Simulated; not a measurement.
# Pd3LuB, PBE: a self-consistent calculation at fixed positions

Program: an electronic-structure code (development build), plane waves with its own PAW datasets. The cell is strained, with displaced atoms. It was generated, and needn't be a real material.

## Input

Lengths are in Å, energies in eV and positions fractional. Keys for the starting density, mixing and convergence are left out.

```yaml
crystal:
  lattice:
    - [4.043771, 0.022074, 0.003684]
    - [0.022074, 4.103569, 0.013555]
    - [0.003684, 0.013555, 4.00747]
  atoms:
    - { symbol: Pd, position: [0.006032, 0.498001, 0.504866] }
    - { symbol: Pd, position: [0.510053, 0.003216, 0.495141] }
    - { symbol: Pd, position: [0.496215, 0.495347, 0.985849] }
    - { symbol: Lu, position: [0.010563, 0.007993, 0.005544] }
    - { symbol: B, position: [0.503175, 0.499701, 0.488333] }
kpoints:
  mp_grid: { grid: [5, 5, 5], shift: [0.5, 0.0, 0.0] }
magnetization:
  spin_polarized: false
scf:
  occupations: { method: fermi_dirac }
  lower_state_search: "off"
hamiltonian:
  pseudopotentials: { kind: paw }
  xc: pbe
basis:
  ecutwfc: 420
```

## Result

- Free energy: -35808.7779 eV per cell, -7161.7556 eV per atom (its zero depends on the PAW datasets)
- Energy extrapolated to zero smearing: -35808.7300 eV per cell
- Valence electrons: 82
- k-points at the start of the run: 63
- Spin: not polarised

Electrons near each atom are the smooth valence density's integral over a sphere (radii in Å: Pd 1.40, Lu 1.40, B 1.15). The spheres may overlap, only waves up to 11 Å⁻¹ are summed, and the values aren't ionic charges.

| Atom | Electrons |
|---|---|
| Pd 1 | 17.85 |
| Pd 2 | 17.81 |
| Pd 3 | 17.88 |
| Lu 4 | 23.07 |
| B 5 | 3.73 |

Long-wave Fourier components of the smooth valence density, as its integral over the cell times exp(-iG·r), in electrons:

| h k l | d, Å | Re | Im |
|---|---|---|---|
| 0 1 0 | 4.103 | 3.87 | -1.89 |
| 1 0 0 | 4.044 | 3.87 | -1.26 |
| 0 0 1 | 4.007 | 3.84 | 0.41 |
| 1 1 0 | 2.896 | 6.69 | -0.15 |
| 0 1 1 | 2.877 | 6.77 | -2.98 |
| 1 -1 0 | 2.865 | 6.76 | 0.70 |
| 0 1 -1 | 2.857 | 6.76 | 1.37 |
| 1 0 1 | 2.849 | 6.74 | -2.47 |
| 1 0 -1 | 2.844 | 6.69 | -0.89 |
| 1 1 1 | 2.354 | 40.9 | -1.94 |
| 1 1 -1 | 2.341 | 40.8 | -2.42 |
| 1 -1 -1 | 2.334 | 40.8 | -1.36 |
| 1 -1 1 | 2.327 | 40.6 | -0.86 |
| 0 2 0 | 2.052 | 36.3 | -0.96 |

This state isn't known to be the ground state.
